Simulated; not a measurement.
# Cl6Ti2Cs2, PBE: a self-consistent calculation at fixed positions

Program: an electronic-structure code (development build), plane waves with its own PAW datasets. The cell is a known structure type with other elements put in, then strained and with its atoms displaced. It was generated, and needn't be a real material.

## Input

Lengths are in Å, energies in eV and positions fractional. Keys for the starting density, mixing and convergence are left out.

```yaml
crystal:
  lattice:
    - [3.728653, 6.470462, -0.00734]
    - [-3.743708, 6.479154, -0.013351]
    - [0.004992, -0.009919, 6.224599]
  atoms:
    - { symbol: Cl, position: [0.152623, 0.161278, 0.258702] }
    - { symbol: Cl, position: [0.839726, 0.32945, 0.74657] }
    - { symbol: Cl, position: [0.684245, 0.154832, 0.245094] }
    - { symbol: Cl, position: [0.825153, 0.852116, 0.733376] }
    - { symbol: Cl, position: [0.185142, 0.67194, 0.274639] }
    - { symbol: Cl, position: [0.321607, 0.86409, 0.752378] }
    - { symbol: Ti, position: [0.992148, 0.010446, 0.010908] }
    - { symbol: Ti, position: [0.005238, 0.983399, 0.484926] }
    - { symbol: Cs, position: [0.326006, 0.359575, 0.72471] }
    - { symbol: Cs, position: [0.677754, 0.659795, 0.25907] }
kpoints:
  mp_grid: { grid: [3, 3, 3], shift: [0.0, 0.0, 0.0] }
magnetization:
  spin_polarized: false
scf:
  occupations: { method: fermi_dirac }
  lower_state_search: "off"
hamiltonian:
  pseudopotentials: { kind: paw }
  xc: pbe
basis:
  ecutwfc: 420
```

## Result

- Free energy: -22834.0711 eV per cell, -2283.4071 eV per atom (its zero depends on the PAW datasets)
- Energy extrapolated to zero smearing: -22833.8803 eV per cell
- Valence electrons: 84
- k-points at the start of the run: 14
- Spin: not polarised

Electrons near each atom are the smooth valence density's integral over a sphere (radii in Å: Cl 1.28, Ti 1.40, Cs 1.40). The spheres may overlap, only waves up to 11 Å⁻¹ are summed, and the values aren't ionic charges.

| Atom | Electrons |
|---|---|
| Cl 1 | 6.24 |
| Cl 2 | 6.21 |
| Cl 3 | 6.25 |
| Cl 4 | 6.22 |
| Cl 5 | 6.25 |
| Cl 6 | 6.21 |
| Ti 7 | 10.68 |
| Ti 8 | 10.77 |
| Cs 9 | 6.68 |
| Cs 10 | 6.68 |

Long-wave Fourier components of the smooth valence density, as its integral over the cell times exp(-iG·r), in electrons:

| h k l | d, Å | Re | Im |
|---|---|---|---|
| 0 1 0 | 6.479 | 21.4 | 0.17 |
| 1 1 0 | 6.475 | 22.0 | -0.17 |
| 1 0 0 | 6.466 | 21.6 | 0.34 |
| 0 0 1 | 6.225 | -3.17 | -1.67 |
| 0 1 -1 | 4.495 | 0.04 | -0.80 |
| 1 1 -1 | 4.494 | 1.28 | 0.45 |
| 1 0 -1 | 4.485 | -1.16 | 3.41 |
| 1 0 1 | 4.484 | 0.41 | 0.00 |
| 0 1 1 | 4.482 | 1.64 | -3.34 |
| 1 1 1 | 4.480 | -0.39 | -4.51 |
| 1 2 0 | 3.741 | 16.0 | -0.64 |
| 1 -1 0 | 3.736 | 16.3 | 1.55 |
| 2 1 0 | 3.734 | 16.3 | -1.56 |
| 0 2 0 | 3.239 | 4.09 | 1.35 |

This state isn't known to be the ground state.
